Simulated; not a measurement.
# FeO3Bi, LDA +U with spin-orbit coupling: a self-consistent calculation at fixed positions

Program: an electronic-structure code (development build), plane waves with its own PAW datasets. The cell is strained, with displaced atoms. It was generated, and needn't be a real material.

## Input

Lengths are in Å, energies in eV and positions fractional. Keys for the starting density, mixing and convergence are left out.

```yaml
crystal:
  lattice:
    - [3.99275, 0.00973, 0.014719]
    - [0.037604, 4.00861, -0.02602]
    - [0.04266, 0.001738, 3.981563]
  atoms:
    - { symbol: Fe, position: [0.499877, 0.478079, 0.500169], spin: 4, spin_axis: [0.01071, 0.00044, 0.99994] }
    - { symbol: O, position: [0.981893, 0.496872, 0.511383] }
    - { symbol: O, position: [0.4933, 0.956209, 0.50776] }
    - { symbol: O, position: [0.513192, 0.477054, 0.988716] }
    - { symbol: Bi, position: [0.998782, 0.983764, 0.984089] }
kpoints:
  mp_grid: { grid: [5, 5, 5], shift: [0.0, 0.0, 0.0] }
magnetization:
  noncollinear: true
  spin_orbit: true
scf:
  occupations: { method: gaussian, width: 0.02 }
hamiltonian:
  pseudopotentials: { kind: paw_fr }
  xc: lda
  hubbard:
    projectors: all-electron-ortho-atomic
    sites: [{ species: Fe, l: d, u_eff: 1.34 }]
basis:
  ecutwfc: 420
```

## Result

- Free energy: -18207.6203 eV per cell, -3641.5241 eV per atom (its zero depends on the PAW datasets)
- Energy extrapolated to zero smearing: -18207.6201 eV per cell
- Valence electrons: 49
- k-points at the start of the run: 125
- Spin: spinor wavefunctions
- Total spin moment of the cell: about (-3.2, 1.4, 2.4) μB

Electrons near each atom are the smooth valence density's integral over a sphere (radii in Å: Fe 1.40, O 0.95, Bi 1.40). The spheres may overlap, only waves up to 11 Å⁻¹ are summed, and the values aren't ionic charges. The spin moments are the program's own, under a smooth weight round each atom that overlaps its neighbours', so an atom can show some of a neighbour's spin and they needn't add up to the total.

| Atom | Electrons | Spin moment (x, y, z), μB |
|---|---|---|
| Fe 1 | 16.10 | -2.67, 1.17, 1.96 |
| O 2 | 5.56 | -0.32, 0.14, 0.24 |
| O 3 | 5.56 | -0.33, 0.14, 0.24 |
| O 4 | 5.56 | -0.33, 0.15, 0.24 |
| Bi 5 | 12.42 | 0.00, 0.00, 0.00 |

Eigenvalues of the Hubbard occupation matrices (spin and orbital together):

- Fe 1 3d: 0.22 0.23 0.24 0.27 0.27 0.91 0.91 0.99 0.99 1.00

Long-wave Fourier components of the smooth valence density, as its integral over the cell times exp(-iG·r), in electrons:

| h k l | d, Å | Re | Im |
|---|---|---|---|
| 0 1 0 | 4.008 | -8.02 | -0.18 |
| 1 0 0 | 3.992 | -7.96 | 0.86 |
| 0 0 1 | 3.981 | -7.99 | 1.98 |
| 1 1 0 | 2.846 | 14.0 | 0.65 |
| 1 0 1 | 2.840 | 13.9 | 0.62 |
| 0 1 -1 | 2.833 | 14.0 | 0.22 |
| 0 1 1 | 2.816 | 13.8 | 0.83 |
| 1 -1 0 | 2.812 | 13.7 | -2.54 |
| 1 0 -1 | 2.799 | 13.8 | -0.39 |
| 1 1 1 | 2.322 | 6.74 | 1.54 |
| 1 -1 1 | 2.313 | 6.80 | -0.14 |
| 1 1 -1 | 2.308 | 6.65 | 0.72 |
| 1 -1 -1 | 2.281 | 6.43 | -0.90 |
| 0 2 0 | 2.004 | 20.8 | 5.70 |

This state isn't known to be the ground state.
